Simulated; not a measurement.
# SrDyO6, r2SCAN: a self-consistent calculation at fixed positions

Program: an electronic-structure code (development build), plane waves with its own PAW datasets. The system is an isolated atom, molecule or cluster in a periodic box.

## Input

Lengths are in Å, energies in eV and positions fractional. Keys for the starting density, mixing and convergence are left out.

```yaml
crystal:
  lattice:
    - [15.903993, 0.0, 0.0]
    - [0.0, 15.903993, 0.0]
    - [0.0, 0.0, 15.903993]
  atoms:
    - { symbol: Sr, position: [0.5, 0.5, 0.5] }
    - { symbol: Dy, position: [0.374020455, 0.374020455, 0.374020455], spin: 5 }
    - { symbol: O, position: [0.374020455, 0.5, 0.374020455] }
    - { symbol: O, position: [0.374020455, 0.374020455, 0.5] }
    - { symbol: O, position: [0.374020455, 0.24804091, 0.374020455] }
    - { symbol: O, position: [0.5, 0.374020455, 0.374020455] }
    - { symbol: O, position: [0.24804091, 0.374020455, 0.374020455] }
    - { symbol: O, position: [0.374020455, 0.374020455, 0.24804091] }
kpoints:
  mp_grid: { grid: [1, 1, 1], shift: [0.0, 0.0, 0.0] }
magnetization:
  spin_polarized: true
scf:
  occupations: { method: fermi_dirac }
hamiltonian:
  pseudopotentials: { kind: paw }
  xc: r2scan
basis:
  ecutwfc: 500
```

## Result

- Free energy: -17569.9640 eV per cell, -2196.2455 eV per atom (its zero depends on the PAW datasets)
- Energy extrapolated to zero smearing: -17569.9552 eV per cell
- Valence electrons: 66
- k-points at the start of the run: 1 (the crystal's symmetry wasn't imposed)
- Spin: collinear
- Total spin moment of the cell: about 0.0 μB

Electrons near each atom are the smooth valence density's integral over a sphere (radii in Å: Sr 1.40, Dy 1.40, O 0.95). The spheres may overlap, only waves up to 11 Å⁻¹ are summed, and the values aren't ionic charges. The spin moments are the program's own, from other spheres that don't overlap.

| Atom | Electrons | Spin moment, μB |
|---|---|---|
| Sr 1 | 7.87 | 0.02 |
| Dy 2 | 18.90 | 5.06 |
| O 3 | 5.47 | -0.55 |
| O 4 | 5.47 | -0.55 |
| O 5 | 5.35 | -1.00 |
| O 6 | 5.47 | -0.55 |
| O 7 | 5.35 | -1.00 |
| O 8 | 5.35 | -1.00 |

Long-wave Fourier components of the smooth valence density, as its integral over the cell times exp(-iG·r), in electrons:

| h k l | d, Å | Re | Im |
|---|---|---|---|
| 0 0 1 | 15.904 | -45.6 | -37.4 |
| 0 1 0 | 15.904 | -45.6 | -37.4 |
| 1 0 0 | 15.904 | -45.6 | -37.4 |
| 0 1 1 | 11.246 | 8.03 | 48.3 |
| 0 1 -1 | 11.246 | 56.5 | -0.01 |
| 1 0 1 | 11.246 | 8.03 | 48.3 |
| 1 0 -1 | 11.246 | 56.5 | 0.01 |
| 1 1 0 | 11.246 | 8.03 | 48.3 |
| 1 -1 0 | 11.246 | 56.5 | -0.01 |
| 1 1 1 | 9.182 | 23.1 | -30.9 |
| 1 1 -1 | 9.182 | -39.0 | -31.1 |
| 1 -1 1 | 9.182 | -39.0 | -31.1 |
| 1 -1 -1 | 9.182 | -39.0 | 31.1 |
| 0 0 2 | 7.952 | 7.66 | 41.7 |

This state isn't known to be the ground state.
